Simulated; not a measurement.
# Ca4C6Li2H2, a composed functional: a self-consistent calculation at fixed positions

Program: an electronic-structure code (development build), plane waves with its own PAW datasets. The cell is strained, with displaced atoms. It was generated, and needn't be a real material.

## Input

Lengths are in Å, energies in eV and positions fractional. Keys for the starting density, mixing and convergence are left out.

```yaml
crystal:
  lattice:
    - [6.654766, 0.021793, -0.022931]
    - [0.021793, 6.662107, -0.021942]
    - [-0.012608, -0.012064, 3.630922]
  atoms:
    - { symbol: Ca, position: [0.180874, 0.685171, 0.488321] }
    - { symbol: Ca, position: [0.311569, 0.180065, 0.484947] }
    - { symbol: Ca, position: [0.819284, 0.318413, 0.486533] }
    - { symbol: Ca, position: [0.688794, 0.820003, 0.503444] }
    - { symbol: C, position: [0.641048, 0.142755, 0.012747] }
    - { symbol: C, position: [0.867184, 0.637979, 0.980189] }
    - { symbol: C, position: [0.366362, 0.856652, 0.981] }
    - { symbol: C, position: [0.135639, 0.360337, 0.02576] }
    - { symbol: C, position: [0.002526, 0.483888, 0.985994] }
    - { symbol: C, position: [0.497623, 0.998512, 0.991857] }
    - { symbol: Li, position: [0.015965, 0.99486, 0.981326] }
    - { symbol: Li, position: [0.502406, 0.511156, 0.00291] }
    - { symbol: H, position: [0.009377, 0.00255, 0.496192] }
    - { symbol: H, position: [0.512706, 0.512913, 0.49097] }
kpoints:
  mp_grid: { grid: [3, 3, 5], shift: [0.5, 0.5, 0.0] }
magnetization:
  spin_polarized: false
scf:
  occupations: { method: fermi_dirac, width: 0.0266 }
  lower_state_search: "off"
hamiltonian:
  pseudopotentials: { kind: paw }
  xc: { exchange: r2scan, correlation: pbe }
total_charge: -2
basis:
  ecutwfc: 500
```

## Result

- Free energy: -9223.6052 eV per cell, -658.8289 eV per atom (its zero depends on the PAW datasets)
- Energy extrapolated to zero smearing: -9223.5957 eV per cell
- Valence electrons: 74
- k-points at the start of the run: 23
- Spin: not polarised

Electrons near each atom are the smooth valence density's integral over a sphere (radii in Å: Ca 1.40, C 1.06, Li 1.40, H 0.66). The spheres may overlap, only waves up to 11 Å⁻¹ are summed, and the values aren't ionic charges.

| Atom | Electrons |
|---|---|
| Ca 1 | 8.78 |
| Ca 2 | 8.81 |
| Ca 3 | 8.82 |
| Ca 4 | 8.78 |
| C 5 | 4.19 |
| C 6 | 4.21 |
| C 7 | 4.35 |
| C 8 | 4.55 |
| C 9 | 5.03 |
| C 10 | 4.85 |
| Li 11 | 3.08 |
| Li 12 | 3.05 |
| H 13 | 0.71 |
| H 14 | 0.70 |

Long-wave Fourier components of the smooth valence density, as its integral over the cell times exp(-iG·r), in electrons:

| h k l | d, Å | Re | Im |
|---|---|---|---|
| 0 1 0 | 6.662 | 0.20 | 0.07 |
| 1 0 0 | 6.654 | 0.87 | -0.20 |
| 1 1 0 | 4.723 | -10.4 | -1.03 |
| 1 -1 0 | 4.693 | -10.4 | 0.05 |
| 0 0 1 | 3.631 | -6.55 | -1.01 |
| 0 2 0 | 3.331 | -7.90 | 0.43 |
| 2 0 0 | 3.327 | -7.82 | -0.59 |
| 0 1 -1 | 3.197 | 1.39 | -0.73 |
| 1 0 -1 | 3.196 | 0.27 | -0.24 |
| 0 1 1 | 3.179 | -2.05 | 0.35 |
| 1 0 1 | 3.178 | -1.23 | -0.21 |
| 1 2 0 | 2.986 | -8.59 | 0.91 |
| 2 1 0 | 2.984 | 6.73 | 0.01 |
| 1 -2 0 | 2.971 | 7.87 | -0.89 |

This state isn't known to be the ground state.
